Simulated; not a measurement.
# Pt5Sr, a composed functional: a self-consistent calculation at fixed positions

Program: an electronic-structure code (development build), plane waves with its own PAW datasets. The cell is a crystal's, with a point defect. It was generated, and needn't be a real material.

## Input

Lengths are in Å, energies in eV and positions fractional. Keys for the starting density, mixing and convergence are left out.

```yaml
crystal:
  lattice:
    - [5.400271, 0.063091, -0.067182]
    - [-2.645497, 4.664152, 0.029204]
    - [-0.054323, -0.004096, 4.417639]
  atoms:
    - { symbol: Pt, position: [0.497923, 0.00224, 0.480232] }
    - { symbol: Pt, position: [0.501169, 0.496585, 0.498035] }
    - { symbol: Sr, position: [0.995424, 0.499534, 0.500247] }
    - { symbol: Pt, position: [0.321978, 0.656682, 0.00433] }
    - { symbol: Pt, position: [0.682813, 0.340115, 0.996974] }
    - { symbol: Pt, position: [0.008764, 0.003446, 0.995986] }
kpoints:
  mp_grid: { grid: [4, 4, 4], shift: [0.0, 0.5, 0.0] }
magnetization:
  spin_polarized: false
scf:
  occupations: { method: fermi_dirac }
  lower_state_search: "off"
hamiltonian:
  pseudopotentials: { kind: paw }
  xc: { exchange: { b88: 0.88, rpbe: 0.12 }, correlation: lyp }
basis:
  ecutwfc: 420
```

## Result

- Free energy: -66283.3939 eV per cell, -11047.2323 eV per atom (its zero depends on the PAW datasets)
- Energy extrapolated to zero smearing: -66283.3166 eV per cell
- Valence electrons: 100
- k-points at the start of the run: 32
- Spin: not polarised

Electrons near each atom are the smooth valence density's integral over a sphere (radii in Å: Pt 1.40, Sr 1.40). The spheres may overlap, only waves up to 11 Å⁻¹ are summed, and the values aren't ionic charges.

| Atom | Electrons |
|---|---|
| Pt 1 | 17.10 |
| Pt 2 | 17.14 |
| Sr 3 | 8.70 |
| Pt 4 | 17.02 |
| Pt 5 | 17.05 |
| Pt 6 | 16.62 |

Long-wave Fourier components of the smooth valence density, as its integral over the cell times exp(-iG·r), in electrons:

| h k l | d, Å | Re | Im |
|---|---|---|---|
| 1 0 0 | 4.728 | -19.7 | -0.49 |
| 0 1 0 | 4.695 | -8.26 | -1.01 |
| 1 -1 0 | 4.633 | -7.73 | -1.08 |
| 0 0 1 | 4.417 | 7.43 | -1.67 |
| 1 0 -1 | 3.264 | 20.4 | -2.52 |
| 1 -1 -1 | 3.230 | 3.86 | -0.92 |
| 0 1 -1 | 3.219 | 3.65 | 0.99 |
| 0 1 1 | 3.215 | 4.51 | -0.90 |
| 1 0 1 | 3.192 | 19.1 | 1.34 |
| 1 -1 1 | 3.165 | 4.60 | 2.28 |
| 1 1 0 | 2.735 | 25.3 | -0.84 |
| 2 -1 0 | 2.699 | 25.0 | -1.12 |
| 1 -2 0 | 2.681 | 13.8 | -0.61 |
| 2 0 0 | 2.364 | 17.2 | -0.34 |

This state isn't known to be the ground state.
